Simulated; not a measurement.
# Ti2Se2, PBE +U: a self-consistent calculation at fixed positions

Program: an electronic-structure code (development build), plane waves with its own PAW datasets. The cell is a known structure type with other elements put in, at an estimated volume. It was generated, and needn't be a real material.

## Input

Lengths are in Å, energies in eV and positions fractional. Keys for the starting density, mixing and convergence are left out.

```yaml
crystal:
  lattice:
    - [5.57801974, 2.78900987, 2.78900987]
    - [2.78900987, 5.57801974, 2.78900987]
    - [2.78900987, 2.78900987, 5.57801974]
  atoms:
    - { symbol: Ti, position: [0.0, 0.0, 0.0], spin: 2.0 }
    - { symbol: Ti, position: [0.5, 0.5, 0.5], spin: -2.0 }
    - { symbol: Se, position: [0.25, 0.25, 0.25] }
    - { symbol: Se, position: [0.75, 0.75, 0.75] }
kpoints:
  mp_grid: { grid: [5, 5, 5], shift: [0.5, 0.5, 0.5] }
magnetization:
  spin_polarized: true
scf:
  occupations: { method: fermi_dirac }
hamiltonian:
  pseudopotentials: { kind: paw }
  xc: pbe
  hubbard:
    projectors: all-electron-ortho-atomic
    sites: [{ species: Ti, l: d, u_eff: 2.64 }]
basis:
  ecutwfc: 420
```

## Result

- Free energy: -15937.8360 eV per cell, -3984.4590 eV per atom (its zero depends on the PAW datasets)
- Energy extrapolated to zero smearing: -15937.8360 eV per cell
- Valence electrons: 56
- k-points at the start of the run: 63 (the crystal's symmetry wasn't imposed)
- Spin: collinear
- Total spin moment of the cell: about 0.0 μB

Electrons near each atom are the smooth valence density's integral over a sphere (radii in Å: Ti 1.40, Se 1.40). The spheres may overlap, only waves up to 11 Å⁻¹ are summed, and the values aren't ionic charges. The spin moments are the program's own, from other spheres that don't overlap.

| Atom | Electrons | Spin moment, μB |
|---|---|---|
| Ti 1 | 10.59 | 1.63 |
| Ti 2 | 10.59 | -1.63 |
| Se 3 | 15.16 | 0.00 |
| Se 4 | 15.16 | 0.00 |

Long-wave Fourier components of the smooth valence density, as the integral over the cell of the density times exp(-iG·r), in electrons:

| h k l | d, Å | Re | Im |
|---|---|---|---|
| 0 1 1 | 3.220 | -7.53 | 0.00 |
| 2 2 2 | 3.220 | -7.52 | 0.00 |
| 1 0 1 | 3.220 | -7.53 | 0.00 |
| 1 1 0 | 3.220 | -7.42 | 0.00 |
| 2 1 1 | 2.789 | 34.5 | 0.00 |
| 1 1 2 | 2.789 | 34.5 | 0.00 |
| 1 2 1 | 2.789 | 34.5 | 0.00 |
| 1 0 -1 | 1.972 | 25.2 | 0.00 |
| 1 -1 0 | 1.972 | 24.8 | 0.00 |
| 2 3 3 | 1.972 | 24.8 | 0.00 |
| 3 2 3 | 1.972 | 24.8 | 0.00 |
| 3 3 2 | 1.972 | 25.2 | 0.00 |
| 0 1 -1 | 1.972 | 25.2 | 0.00 |
| 2 0 0 | 1.682 | -5.07 | 0.00 |

This state isn't known to be the ground state.
